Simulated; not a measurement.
# AmO2, PBE +U with spin-orbit coupling: a self-consistent calculation at fixed positions

Program: an electronic-structure code (development build), plane waves with its own PAW datasets. The cell is a known structure type with other elements put in, at an estimated volume, with no exact symmetry. It was generated, and needn't be a real material.

## Input

Lengths are in Å, energies in eV and positions fractional. Keys for the starting density, mixing and convergence are left out.

```yaml
crystal:
  lattice:
    - [0.0, 2.70105296, 2.70105296]
    - [2.70105296, 0.0, 2.70105296]
    - [2.70105296, 2.70105296, 0.0]
  atoms:
    - { symbol: Am, position: [0.006909443, 0.982366308, 0.022302653] }
    - { symbol: O, position: [0.263347708, 0.252416531, 0.247622746] }
    - { symbol: O, position: [0.753614926, 0.759482248, 0.724734381] }
kpoints:
  mp_grid: { grid: [6, 6, 6], shift: [0.0, 0.0, 0.0] }
magnetization:
  noncollinear: true
  spin_orbit: true
scf:
  occupations: { method: gaussian, width: 0.0992 }
hamiltonian:
  pseudopotentials: { kind: paw_fr }
  xc: pbe
  hubbard:
    projectors: all-electron-ortho-atomic
    sites: [{ species: Am, l: f, u_eff: 2.41 }]
basis:
  ecutwfc: 420
```

## Result

- Free energy: -16855.7169 eV per cell, -5618.5723 eV per atom (its zero depends on the PAW datasets)
- Energy extrapolated to zero smearing: -16855.7052 eV per cell
- Valence electrons: 29
- k-points at the start of the run: 112
- Spin: spinor wavefunctions, with every site's spin moment under 0.01 μB

Electrons near each atom are the smooth valence density's integral over a sphere (radii in Å: Am 1.40, O 0.95). The spheres may overlap, only waves up to 11 Å⁻¹ are summed, and the values aren't ionic charges.

| Atom | Electrons |
|---|---|
| Am 1 | 14.33 |
| O 2 | 5.71 |
| O 3 | 5.72 |

Eigenvalues of the Hubbard occupation matrices (spin and orbital together):

- Am 1 5f: 0.05 0.05 0.06 0.06 0.07 0.07 0.12 0.12 0.66 0.66 0.99 0.99 0.99 0.99

Long-wave Fourier components of the smooth valence density, as the integral over the cell of the density times exp(-iG·r), in electrons:

| h k l | d, Å | Re | Im |
|---|---|---|---|
| 0 0 1 | 3.119 | 8.13 | -1.28 |
| 0 1 0 | 3.119 | 9.04 | 0.96 |
| 1 0 0 | 3.119 | 8.60 | -0.37 |
| 1 1 1 | 3.119 | 9.61 | -0.64 |
| 0 1 1 | 2.701 | -0.93 | -0.64 |
| 1 0 1 | 2.701 | -1.03 | -1.65 |
| 1 1 0 | 2.701 | -0.93 | 1.27 |
| 0 1 -1 | 1.910 | 9.57 | 0.31 |
| 1 0 -1 | 1.910 | 9.69 | -0.41 |
| 1 1 2 | 1.910 | 9.59 | -0.39 |
| 1 2 1 | 1.910 | 9.74 | -0.08 |
| 1 -1 0 | 1.910 | 9.71 | -0.71 |
| 2 1 1 | 1.910 | 9.69 | -0.79 |
| 0 1 2 | 1.629 | 3.17 | -0.37 |

A later search on this cell and these settings reached a state 551 meV per atom lower, so the state above isn't the ground state. An open f shell has many self-consistent states, and a run often ends in a higher one.
